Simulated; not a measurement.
# Ni10Th2, a composed functional: a self-consistent calculation at fixed positions

Program: an electronic-structure code (development build), plane waves with its own PAW datasets. The cell matches entry 1538952 of the Crystallography Open Database, at 0.961 times its volume per atom.

## Input

Lengths are in Å, energies in eV and positions fractional. Keys for the starting density, mixing and convergence are left out.

```yaml
crystal:
  lattice:
    - [4.86064706, 0.0, 3.93213125]
    - [-2.43032353, 4.20944271, 0.0]
    - [4.86064706, 0.0, -3.93213125]
  atoms:
    - { symbol: Ni, position: [0.16665, 0.6667, 0.16665] }
    - { symbol: Ni, position: [0.66665, 0.6667, 0.66665] }
    - { symbol: Ni, position: [0.3333, 0.3333, 0.3333] }
    - { symbol: Ni, position: [0.8333, 0.3333, 0.8333] }
    - { symbol: Ni, position: [0.0, 0.0, 0.5] }
    - { symbol: Ni, position: [0.5, 0.0, 0.0] }
    - { symbol: Ni, position: [0.0, 0.5, 0.5] }
    - { symbol: Ni, position: [0.5, 0.5, 0.0] }
    - { symbol: Ni, position: [0.25, 0.5, 0.75] }
    - { symbol: Ni, position: [0.75, 0.5, 0.25] }
    - { symbol: Th, position: [0.0, 0.0, 0.0] }
    - { symbol: Th, position: [0.5, 0.0, 0.5] }
kpoints:
  mp_grid: { grid: [3, 4, 3], shift: [0.5, 0.5, 0.5] }
magnetization:
  spin_polarized: true
scf:
  occupations: { method: gaussian, width: 0.0362 }
hamiltonian:
  pseudopotentials: { kind: paw }
  xc: { exchange: rpw86, correlation: none }
basis:
  ecutwfc: 420
```

## Result

- Free energy: -84663.4189 eV per cell, -7055.2849 eV per atom (its zero depends on the PAW datasets)
- Energy extrapolated to zero smearing: -84663.4166 eV per cell
- Valence electrons: 204
- k-points at the start of the run: 12
- Spin: collinear

Electrons near each atom are the smooth valence density's integral over a sphere (radii in Å: Ni 1.38, Th 1.40). The spheres may overlap, only waves up to 11 Å⁻¹ are summed, and the values aren't ionic charges. The spin moments are the program's own, from other spheres that don't overlap.

| Atom | Electrons | Spin moment, μB |
|---|---|---|
| Ni 1 | 18.11 | -0.18 |
| Ni 2 | 18.11 | -0.18 |
| Ni 3 | 18.11 | -0.18 |
| Ni 4 | 18.11 | -0.18 |
| Ni 5 | 18.05 | -0.27 |
| Ni 6 | 18.05 | -0.27 |
| Ni 7 | 18.06 | -0.26 |
| Ni 8 | 18.06 | -0.26 |
| Ni 9 | 18.06 | -0.25 |
| Ni 10 | 18.06 | -0.25 |
| Th 11 | 8.67 | 0.05 |
| Th 12 | 8.67 | 0.05 |

Long-wave Fourier components of the smooth valence density, as its integral over the cell times exp(-iG·r), in electrons:

| h k l | d, Å | Re | Im |
|---|---|---|---|
| 1 0 1 | 4.209 | -49.0 | -0.01 |
| 1 -1 1 | 4.209 | -49.0 | -0.01 |
| 0 1 0 | 4.209 | -49.0 | 0.00 |
| 1 0 -1 | 3.932 | -18.2 | 0.00 |
| 0 0 2 | 2.873 | 7.00 | -0.01 |
| 0 1 -2 | 2.873 | 7.01 | 0.01 |
| 2 0 0 | 2.873 | 7.00 | -0.01 |
| 2 -1 0 | 2.873 | 7.01 | -0.01 |
| 1 1 -1 | 2.873 | 7.02 | 0.00 |
| 1 -1 -1 | 2.873 | 7.02 | 0.00 |
| 2 -1 2 | 2.430 | 28.5 | 0.03 |
| 1 1 1 | 2.430 | 28.5 | 0.02 |
| 1 -2 1 | 2.430 | 28.5 | 0.02 |
| 2 0 2 | 2.105 | 46.1 | -0.01 |

This state isn't known to be the ground state.
